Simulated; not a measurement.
# KLiNb2Se8Ag4, PBE: a self-consistent calculation at fixed positions

Program: an electronic-structure code (development build), plane waves with its own PAW datasets. The cell is a crystal's, with a point defect. It was generated, and needn't be a real material.

## Input

Lengths are in Å, energies in eV and positions fractional. Keys for the starting density, mixing and convergence are left out.

```yaml
crystal:
  lattice:
    - [-7.414035, -0.057359, 0.042316]
    - [-0.031122, -0.05393, 5.715662]
    - [0.054918, 9.201547, 2.767731]
  atoms:
    - { symbol: K, position: [0.739481, 0.457068, 0.359629] }
    - { symbol: Li, position: [0.251378, 0.791653, 0.639053] }
    - { symbol: Nb, position: [0.740947, 0.01035, 0.770144] }
    - { symbol: Nb, position: [0.262909, 0.780145, 0.225601] }
    - { symbol: Se, position: [0.747138, 0.635143, 0.97836] }
    - { symbol: Se, position: [0.257044, 0.61905, 0.022602] }
    - { symbol: Ag, position: [0.74285, 0.473835, 0.794368] }
    - { symbol: Ag, position: [0.267734, 0.270734, 0.221005] }
    - { symbol: Se, position: [0.01641, 0.238097, 0.796611] }
    - { symbol: Se, position: [0.998061, 0.00972, 0.232184] }
    - { symbol: Se, position: [0.487769, 0.242711, 0.784127] }
    - { symbol: Se, position: [0.503742, 0.036895, 0.230168] }
    - { symbol: Ag, position: [0.999542, 0.919709, 0.007648] }
    - { symbol: Ag, position: [0.498183, 0.909926, 0.002324] }
    - { symbol: Se, position: [0.741689, 0.86677, 0.574102] }
    - { symbol: Se, position: [0.237313, 0.43392, 0.424747] }
kpoints:
  mp_grid: { grid: [3, 4, 2], shift: [0.5, 0.0, 0.5] }
magnetization:
  spin_polarized: false
scf:
  occupations: { method: fermi_dirac }
  lower_state_search: "off"
hamiltonian:
  pseudopotentials: { kind: paw }
  xc: pbe
basis:
  ecutwfc: 420
```

## Result

- Free energy: -84965.4913 eV per cell, -5310.3432 eV per atom (its zero depends on the PAW datasets)
- Energy extrapolated to zero smearing: -84965.4908 eV per cell
- Valence electrons: 242
- k-points at the start of the run: 12
- Spin: not polarised

Electrons near each atom are the smooth valence density's integral over a sphere (radii in Å: K 1.40, Li 1.40, Nb 1.40, Se 1.40, Ag 1.40). The spheres may overlap, only waves up to 11 Å⁻¹ are summed, and the values aren't ionic charges.

| Atom | Electrons |
|---|---|
| K 1 | 7.80 |
| Li 2 | 2.11 |
| Nb 3 | 11.83 |
| Nb 4 | 11.89 |
| Se 5 | 15.49 |
| Se 6 | 15.45 |
| Ag 7 | 18.65 |
| Ag 8 | 18.74 |
| Se 9 | 15.30 |
| Se 10 | 15.35 |
| Se 11 | 15.42 |
| Se 12 | 15.56 |
| Ag 13 | 18.54 |
| Ag 14 | 18.52 |
| Se 15 | 15.24 |
| Se 16 | 15.23 |

Long-wave Fourier components of the smooth valence density, as its integral over the cell times exp(-iG·r), in electrons:

| h k l | d, Å | Re | Im |
|---|---|---|---|
| 0 0 1 | 9.226 | 55.0 | -6.80 |
| 1 0 0 | 7.413 | -5.39 | 3.23 |
| 1 0 -1 | 5.822 | 59.3 | -2.68 |
| 1 0 1 | 5.736 | -60.6 | -2.60 |
| 0 1 0 | 5.489 | 22.4 | 0.23 |
| 0 1 1 | 5.430 | 27.0 | 6.55 |
| 0 0 2 | 4.613 | -24.4 | 11.4 |
| 1 1 0 | 4.443 | -16.6 | 10.8 |
| 1 1 1 | 4.393 | 20.3 | -15.9 |
| 1 -1 0 | 4.380 | 18.5 | 8.43 |
| 1 -1 -1 | 4.368 | -9.69 | -12.6 |
| 0 1 -1 | 4.227 | 5.72 | 36.0 |
| 0 1 2 | 4.147 | 12.6 | 35.1 |
| 1 0 -2 | 3.944 | 14.6 | -0.60 |

This state isn't known to be the ground state.
